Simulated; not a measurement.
# WN, revPBE with spin-orbit coupling: a self-consistent calculation at fixed positions

Program: an electronic-structure code (development build), plane waves with its own PAW datasets. The cell is a known structure type with other elements put in, then strained and with its atoms displaced. It was generated, and needn't be a real material.

## Input

Lengths are in Å, energies in eV and positions fractional. Keys for the starting density, mixing and convergence are left out.

```yaml
crystal:
  lattice:
    - [0.006373, 2.153748, 2.168319]
    - [2.167761, 0.002949, 2.171744]
    - [2.172333, 2.161744, -0.001623]
  atoms:
    - { symbol: W, position: [0.530211, 0.485588, 0.532912] }
    - { symbol: "N", position: [0.011633, 0.921753, 0.022106] }
kpoints:
  mp_grid: { grid: [7, 7, 7], shift: [0.0, 0.0, 0.5] }
magnetization:
  noncollinear: true
  spin_orbit: true
scf:
  occupations: { method: fermi_dirac, width: 0.0412 }
hamiltonian:
  pseudopotentials: { kind: paw_fr }
  xc: revpbe
basis:
  ecutwfc: 420
```

## Result

- Free energy: -10802.7136 eV per cell, -5401.3568 eV per atom (its zero depends on the PAW datasets)
- Energy extrapolated to zero smearing: -10802.7105 eV per cell
- Valence electrons: 19
- k-points at the start of the run: 172
- Spin: spinor wavefunctions, with every site's spin moment under 0.01 μB

Electrons near each atom are the smooth valence density's integral over a sphere (radii in Å: W 1.40, N 1.02). The spheres may overlap, only waves up to 11 Å⁻¹ are summed, and the values aren't ionic charges.

| Atom | Electrons |
|---|---|
| W 1 | 13.00 |
| N 2 | 5.23 |

Long-wave Fourier components of the smooth valence density, as the integral over the cell of the density times exp(-iG·r), in electrons:

| h k l | d, Å | Re | Im |
|---|---|---|---|
| 0 0 1 | 2.505 | -2.87 | 0.81 |
| 1 1 1 | 2.502 | -2.78 | 2.60 |
| 0 1 0 | 2.498 | -3.26 | 0.87 |
| 1 0 0 | 2.493 | -2.84 | 0.90 |
| 1 1 0 | 2.171 | 6.72 | 0.50 |
| 0 1 1 | 2.167 | 6.75 | 0.28 |
| 1 0 1 | 2.156 | 6.48 | -2.25 |
| 1 2 1 | 1.534 | 2.72 | 0.42 |
| 1 0 -1 | 1.533 | 3.10 | 0.11 |
| 1 1 2 | 1.532 | 2.85 | -0.77 |
| 0 1 -1 | 1.532 | 2.79 | 1.26 |
| 2 1 1 | 1.528 | 2.82 | -0.66 |
| 1 -1 0 | 1.525 | 2.80 | -1.15 |
| 1 1 -1 | 1.309 | -0.45 | 0.17 |

This state isn't known to be the ground state.
